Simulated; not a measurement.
# C6NBr3, PBEsol: a self-consistent calculation at fixed positions

Program: an electronic-structure code (development build), plane waves with its own PAW datasets. The cell is a known structure type with other elements put in, then strained and with its atoms displaced. It was generated, and needn't be a real material.

## Input

Lengths are in Å, energies in eV and positions fractional. Keys for the starting density, mixing and convergence are left out.

```yaml
crystal:
  lattice:
    - [0.004874, 4.197124, 4.196201]
    - [4.177211, 0.004419, 4.196655]
    - [4.196273, 4.216641, -0.014643]
  atoms:
    - { symbol: C, position: [0.651344, 0.346617, 0.361321] }
    - { symbol: C, position: [0.358765, 0.63847, 0.348995] }
    - { symbol: C, position: [0.351321, 0.647326, 0.646594] }
    - { symbol: C, position: [0.651723, 0.35615, 0.645344] }
    - { symbol: C, position: [0.350959, 0.352589, 0.649454] }
    - { symbol: C, position: [0.656606, 0.639928, 0.354302] }
    - { symbol: "N", position: [0.502635, 0.49774, 0.496602] }
    - { symbol: Br, position: [0.254407, 0.243504, 0.246464] }
    - { symbol: Br, position: [0.739136, 0.754957, 0.757497] }
    - { symbol: Br, position: [0.00481, 0.997682, 0.996096] }
kpoints:
  mp_grid: { grid: [4, 4, 4], shift: [0.5, 0.5, 0.5] }
magnetization:
  spin_polarized: false
scf:
  occupations: { method: gaussian, width: 0.0134 }
  lower_state_search: "off"
hamiltonian:
  pseudopotentials: { kind: paw }
  xc: pbesol
basis:
  ecutwfc: 420
```

## Result

- Free energy: -10022.8549 eV per cell, -1002.2855 eV per atom (its zero depends on the PAW datasets)
- Energy extrapolated to zero smearing: -10022.8547 eV per cell
- Valence electrons: 50
- k-points at the start of the run: 32
- Spin: not polarised

Electrons near each atom are the smooth valence density's integral over a sphere (radii in Å: C 1.06, N 1.02, Br 1.40). The spheres may overlap, only waves up to 11 Å⁻¹ are summed, and the values aren't ionic charges.

| Atom | Electrons |
|---|---|
| C 1 | 4.76 |
| C 2 | 4.59 |
| C 3 | 4.49 |
| C 4 | 4.54 |
| C 5 | 4.52 |
| C 6 | 4.54 |
| N 7 | 8.49 |
| Br 8 | 5.91 |
| Br 9 | 5.91 |
| Br 10 | 5.86 |

Long-wave Fourier components of the smooth valence density, as its integral over the cell times exp(-iG·r), in electrons:

| h k l | d, Å | Re | Im |
|---|---|---|---|
| 0 0 1 | 4.867 | -9.92 | 0.08 |
| 1 1 1 | 4.845 | -10.3 | 0.03 |
| 0 1 0 | 4.838 | -9.99 | -0.22 |
| 1 0 0 | 4.837 | -10.4 | 0.16 |
| 1 0 1 | 4.205 | 9.20 | -0.43 |
| 1 1 0 | 4.204 | 9.15 | -0.34 |
| 0 1 1 | 4.184 | 9.26 | 0.68 |
| 0 1 -1 | 2.978 | 13.6 | 0.18 |
| 1 1 2 | 2.974 | 13.4 | 0.17 |
| 1 0 -1 | 2.971 | 13.2 | -0.34 |
| 2 1 1 | 2.967 | 13.0 | 0.13 |
| 1 2 1 | 2.961 | 13.3 | 0.35 |
| 1 -1 0 | 2.958 | 13.2 | -0.26 |
| 1 0 2 | 2.542 | -2.23 | 0.20 |

This state isn't known to be the ground state.
